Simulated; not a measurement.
# ZrCs2Cl6, r2SCAN: a self-consistent calculation at fixed positions

Program: an electronic-structure code (development build), plane waves with its own PAW datasets. The cell is a known structure type with other elements put in, at an estimated volume, with no exact symmetry. It was generated, and needn't be a real material.

## Input

Lengths are in Å, energies in eV and positions fractional. Keys for the starting density, mixing and convergence are left out.

```yaml
crystal:
  lattice:
    - [-0.08115713, 5.36252131, 5.39231423]
    - [5.18516996, -0.13842447, 5.44958157]
    - [5.01535951, 5.24997819, 0.03138598]
  atoms:
    - { symbol: Zr, position: [0.990419, 0.017468, 0.964467] }
    - { symbol: Cs, position: [0.226202, 0.270478, 0.267648] }
    - { symbol: Cs, position: [0.755663, 0.799229, 0.721862] }
    - { symbol: Cl, position: [0.793375, 0.223561, 0.261924] }
    - { symbol: Cl, position: [0.277539, 0.722008, 0.228859] }
    - { symbol: Cl, position: [0.248207, 0.779064, 0.729838] }
    - { symbol: Cl, position: [0.739855, 0.26877, 0.772333] }
    - { symbol: Cl, position: [0.228585, 0.245217, 0.814765] }
    - { symbol: Cl, position: [0.738664, 0.763509, 0.246186] }
kpoints:
  mp_grid: { grid: [3, 3, 3], shift: [0.0, 0.0, 0.0] }
magnetization:
  spin_polarized: false
scf:
  occupations: { method: gaussian, width: 0.0277 }
  lower_state_search: "off"
hamiltonian:
  pseudopotentials: { kind: paw }
  xc: r2scan
basis:
  ecutwfc: 500
```

## Result

- Free energy: -22087.6341 eV per cell, -2454.1816 eV per atom (its zero depends on the PAW datasets)
- Energy extrapolated to zero smearing: -22087.6341 eV per cell
- Valence electrons: 72
- k-points at the start of the run: 14
- Spin: not polarised

Electrons near each atom are the smooth valence density's integral over a sphere (radii in Å: Zr 1.40, Cs 1.40, Cl 1.28). The spheres may overlap, only waves up to 11 Å⁻¹ are summed, and the values aren't ionic charges.

| Atom | Electrons |
|---|---|
| Zr 1 | 9.68 |
| Cs 2 | 6.68 |
| Cs 3 | 6.68 |
| Cl 4 | 6.21 |
| Cl 5 | 6.17 |
| Cl 6 | 6.23 |
| Cl 7 | 6.24 |
| Cl 8 | 6.21 |
| Cl 9 | 6.18 |

Long-wave Fourier components of the smooth valence density, as the integral over the cell of the density times exp(-iG·r), in electrons:

| h k l | d, Å | Re | Im |
|---|---|---|---|
| 0 1 0 | 6.266 | 11.7 | -1.28 |
| 1 0 0 | 6.177 | 11.4 | 0.46 |
| 1 1 1 | 6.048 | 8.44 | 1.64 |
| 0 0 1 | 5.998 | 10.3 | 1.20 |
| 1 1 0 | 5.405 | 8.55 | -1.24 |
| 1 0 1 | 5.371 | 7.31 | -0.06 |
| 0 1 1 | 5.136 | 7.57 | 0.90 |
| 0 1 -1 | 3.818 | 5.89 | -6.58 |
| 1 -1 0 | 3.804 | 7.03 | 6.67 |
| 2 1 1 | 3.802 | 5.92 | -0.20 |
| 1 2 1 | 3.754 | 5.74 | -0.02 |
| 1 0 -1 | 3.692 | 6.58 | -2.54 |
| 1 1 2 | 3.627 | 5.34 | 0.45 |
| 1 -1 1 | 3.280 | 10.9 | 1.69 |

This state isn't known to be the ground state.
